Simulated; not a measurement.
# O10V4Eu2, r2SCAN: a self-consistent calculation at fixed positions

Program: an electronic-structure code (development build), plane waves with its own PAW datasets. The cell is a known structure type with other elements put in, then strained and with its atoms displaced. It was generated, and needn't be a real material.

## Input

Lengths are in Å, energies in eV and positions fractional. Keys for the starting density, mixing and convergence are left out.

```yaml
crystal:
  lattice:
    - [11.68419, 0.363661, 0.139213]
    - [0.116178, 3.958443, -0.038739]
    - [0.058534, -0.050986, 5.125544]
  atoms:
    - { symbol: O, position: [0.415379, 0.753148, 0.514121] }
    - { symbol: O, position: [0.076729, 0.745424, 0.51724] }
    - { symbol: O, position: [0.927202, 0.238969, 0.516216] }
    - { symbol: O, position: [0.572385, 0.28763, 0.498966] }
    - { symbol: O, position: [0.254833, 0.226088, 0.514453] }
    - { symbol: O, position: [0.744081, 0.733964, 0.477547] }
    - { symbol: V, position: [0.400349, 0.272844, 0.399524] }
    - { symbol: V, position: [0.093904, 0.267988, 0.401453] }
    - { symbol: V, position: [0.898103, 0.735418, 0.616032] }
    - { symbol: V, position: [0.595966, 0.76695, 0.606584] }
    - { symbol: Eu, position: [0.253751, 0.748595, 0.853111] }
    - { symbol: Eu, position: [0.748038, 0.250023, 0.167579] }
    - { symbol: O, position: [0.379213, 0.255635, 0.061164] }
    - { symbol: O, position: [0.109441, 0.230169, 0.054074] }
    - { symbol: O, position: [0.885394, 0.745508, 0.946418] }
    - { symbol: O, position: [0.6164, 0.746938, 0.936552] }
kpoints:
  mp_grid: { grid: [2, 5, 4], shift: [0.0, 0.5, 0.5] }
magnetization:
  spin_polarized: false
scf:
  occupations: { method: fermi_dirac }
  lower_state_search: standard
hamiltonian:
  pseudopotentials: { kind: paw }
  xc: r2scan
basis:
  ecutwfc: 500
```

## Result

- Free energy: -34915.6488 eV per cell, -2182.2281 eV per atom (its zero depends on the PAW datasets)
- Energy extrapolated to zero smearing: -34915.3629 eV per cell
- Valence electrons: 146
- k-points at the start of the run: 20
- Spin: not polarised

Electrons near each atom are the smooth valence density's integral over a sphere (radii in Å: O 0.95, V 1.40, Eu 1.40). The spheres may overlap, only waves up to 11 Å⁻¹ are summed, and the values aren't ionic charges.

| Atom | Electrons |
|---|---|
| O 1 | 5.68 |
| O 2 | 5.67 |
| O 3 | 5.68 |
| O 4 | 5.69 |
| O 5 | 5.75 |
| O 6 | 5.77 |
| V 7 | 13.14 |
| V 8 | 12.79 |
| V 9 | 13.04 |
| V 10 | 13.15 |
| Eu 11 | 14.56 |
| Eu 12 | 14.59 |
| O 13 | 5.65 |
| O 14 | 5.61 |
| O 15 | 5.68 |
| O 16 | 5.66 |

Long-wave Fourier components of the smooth valence density, as its integral over the cell times exp(-iG·r), in electrons:

| h k l | d, Å | Re | Im |
|---|---|---|---|
| 1 0 0 | 11.666 | -0.52 | -0.25 |
| 2 0 0 | 5.833 | -8.67 | 1.16 |
| 0 0 1 | 5.124 | -31.3 | 1.70 |
| 1 0 1 | 4.734 | 3.83 | 0.07 |
| 1 0 -1 | 4.650 | -2.34 | -1.13 |
| 0 1 0 | 3.952 | -2.88 | 0.28 |
| 2 0 1 | 3.897 | -22.8 | 2.15 |
| 3 0 0 | 3.889 | 4.08 | -0.41 |
| 1 1 0 | 3.814 | -12.4 | -1.26 |
| 2 0 -1 | 3.804 | -20.6 | -1.90 |
| 1 -1 0 | 3.676 | 13.3 | 0.21 |
| 2 1 0 | 3.368 | -1.39 | -2.49 |
| 2 -1 0 | 3.183 | -1.09 | -0.07 |
| 0 1 -1 | 3.161 | 46.1 | 0.51 |

This state isn't known to be the ground state.
